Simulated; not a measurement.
# Ba2MnWO6, LDA +U: a self-consistent calculation at fixed positions

Program: an electronic-structure code (development build), plane waves with its own PAW datasets. The cell is a known structure type with other elements put in, at an estimated volume. It was generated, and needn't be a real material. It carries a charge of +2 e.

## Input

Lengths are in Å, energies in eV and positions fractional. Keys for the starting density, mixing and convergence are left out.

```yaml
crystal:
  lattice:
    - [0.0, 5.56311873, 0.0]
    - [5.56311873, 0.0, 0.0]
    - [2.78155887, 2.78155887, -4.31731053]
  atoms:
    - { symbol: Ba, position: [0.75, 0.25, 0.5] }
    - { symbol: Ba, position: [0.25, 0.75, 0.5] }
    - { symbol: Mn, position: [0.0, 0.0, 0.0] }
    - { symbol: W, position: [0.5, 0.5, 0.0] }
    - { symbol: O, position: [0.238, 0.272, 0.0] }
    - { symbol: O, position: [0.272, 0.762, 0.0] }
    - { symbol: O, position: [0.762, 0.728, 0.0] }
    - { symbol: O, position: [0.728, 0.238, 0.0] }
    - { symbol: O, position: [0.28, 0.28, 0.44] }
    - { symbol: O, position: [0.72, 0.72, 0.56] }
kpoints:
  mp_grid: { grid: [4, 4, 4], shift: [0.0, 0.0, 0.5] }
magnetization:
  spin_polarized: true
scf:
  occupations: { method: fermi_dirac }
hamiltonian:
  pseudopotentials: { kind: paw }
  xc: lda
  hubbard:
    projectors: all-electron-atomic
    sites:
      - { species: Mn, l: d, u_eff: 5.42 }
      - { species: W, l: d, u_eff: 3.95 }
total_charge: 2
basis:
  ecutwfc: 420
```

## Result

- Free energy: -28886.5171 eV per cell, -2888.6517 eV per atom (its zero depends on the PAW datasets)
- Energy extrapolated to zero smearing: -28886.4291 eV per cell
- Valence electrons: 83
- k-points at the start of the run: 32 (the crystal's symmetry wasn't imposed)
- Spin: collinear
- Total spin moment of the cell: about 3.1 μB

Electrons near each atom are the smooth valence density's integral over a sphere (radii in Å: Ba 1.40, Mn 1.40, W 1.40, O 0.95). The spheres may overlap, only waves up to 11 Å⁻¹ are summed, and the values aren't ionic charges. The spin moments are the program's own, from other spheres that don't overlap.

| Atom | Electrons | Spin moment, μB |
|---|---|---|
| Ba 1 | 7.31 | 0.00 |
| Ba 2 | 7.31 | 0.00 |
| Mn 3 | 14.27 | 3.61 |
| W 4 | 13.42 | 0.04 |
| O 5 | 5.62 | -0.20 |
| O 6 | 5.62 | -0.20 |
| O 7 | 5.62 | -0.20 |
| O 8 | 5.62 | -0.20 |
| O 9 | 5.61 | -0.16 |
| O 10 | 5.61 | -0.16 |

Long-wave Fourier components of the smooth valence density, as the integral over the cell of the density times exp(-iG·r), in electrons:

| h k l | d, Å | Re | Im |
|---|---|---|---|
| 0 1 0 | 4.676 | -0.48 | 0.00 |
| 1 0 0 | 4.676 | -0.48 | 0.00 |
| 0 1 1 | 4.676 | -0.48 | 0.00 |
| 1 0 1 | 4.676 | -0.48 | 0.00 |
| 0 0 1 | 4.317 | 21.4 | 0.00 |
| 1 -1 0 | 3.934 | 20.2 | 0.00 |
| 1 1 1 | 3.934 | 20.2 | 0.00 |
| 1 1 0 | 2.908 | 15.0 | 0.00 |
| 1 -1 1 | 2.908 | 15.0 | 0.00 |
| 1 -1 -1 | 2.908 | 15.0 | 0.00 |
| 1 1 2 | 2.908 | 15.0 | 0.00 |
| 0 2 1 | 2.782 | 14.1 | 0.00 |
| 2 0 1 | 2.782 | 14.1 | 0.00 |
| 0 1 -1 | 2.556 | 7.12 | 0.00 |

This state isn't known to be the ground state.
